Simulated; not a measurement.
# InGdPt, a composed functional: a self-consistent calculation at fixed positions

Program: an electronic-structure code (development build), plane waves with its own PAW datasets. The system is an isolated atom, molecule or cluster in a periodic box.

## Input

Lengths are in Å, energies in eV and positions fractional. Keys for the starting density, mixing and convergence are left out.

```yaml
crystal:
  lattice:
    - [12.407487, 0.0, 0.0]
    - [0.0, 12.126725, 0.0]
    - [0.0, 0.0, 12.091533]
  atoms:
    - { symbol: In, position: [0.393574708, 0.562251479, 0.403858891] }
    - { symbol: Gd, position: [0.483115179, 0.402686881, 0.596141109], spin: 7 }
    - { symbol: Pt, position: [0.606425292, 0.597313119, 0.499618307] }
kpoints:
  mp_grid: { grid: [1, 1, 1], shift: [0.0, 0.0, 0.0] }
magnetization:
  spin_polarized: true
scf:
  occupations: { method: fermi_dirac }
hamiltonian:
  pseudopotentials: { kind: paw }
  xc: { exchange: { b88: 0.67, rpw86: 0.33 }, correlation: pbe }
total_charge: -1
basis:
  ecutwfc: 420
```

## Result

- Free energy: -27573.1647 eV per cell, -9191.0549 eV per atom (its zero depends on the PAW datasets)
- Energy extrapolated to zero smearing: -27573.0377 eV per cell
- Valence electrons: 50
- k-points at the start of the run: 1
- Spin: collinear
- Total spin moment of the cell: about 7.2 μB

Electrons near each atom are the smooth valence density's integral over a sphere (radii in Å: In 1.40, Gd 1.40, Pt 1.40). The spheres may overlap, only waves up to 11 Å⁻¹ are summed, and the values aren't ionic charges. The spin moments are the program's own, from other spheres that don't overlap.

| Atom | Electrons | Spin moment, μB |
|---|---|---|
| In 1 | 11.32 | 0.05 |
| Gd 2 | 15.63 | 6.76 |
| Pt 3 | 16.72 | -0.07 |

Long-wave Fourier components of the smooth valence density, as its integral over the cell times exp(-iG·r), in electrons:

| h k l | d, Å | Re | Im |
|---|---|---|---|
| 1 0 0 | 12.408 | -41.1 | 1.35 |
| 0 1 0 | 12.127 | -40.4 | 5.11 |
| 0 0 1 | 12.091 | -42.4 | 2.59 |
| 1 1 0 | 8.672 | 28.9 | -2.32 |
| 1 -1 0 | 8.672 | 37.5 | 1.61 |
| 1 0 1 | 8.660 | 31.5 | -6.91 |
| 1 0 -1 | 8.660 | 38.0 | 0.88 |
| 0 1 1 | 8.562 | 42.4 | -7.11 |
| 0 1 -1 | 8.562 | 26.3 | -4.64 |
| 1 1 1 | 7.047 | -27.8 | 5.13 |
| 1 1 -1 | 7.047 | -19.6 | 4.38 |
| 1 -1 1 | 7.047 | -22.5 | 3.42 |
| 1 -1 -1 | 7.047 | -42.7 | -5.71 |
| 2 0 0 | 6.204 | 21.1 | -1.59 |

This state isn't known to be the ground state.
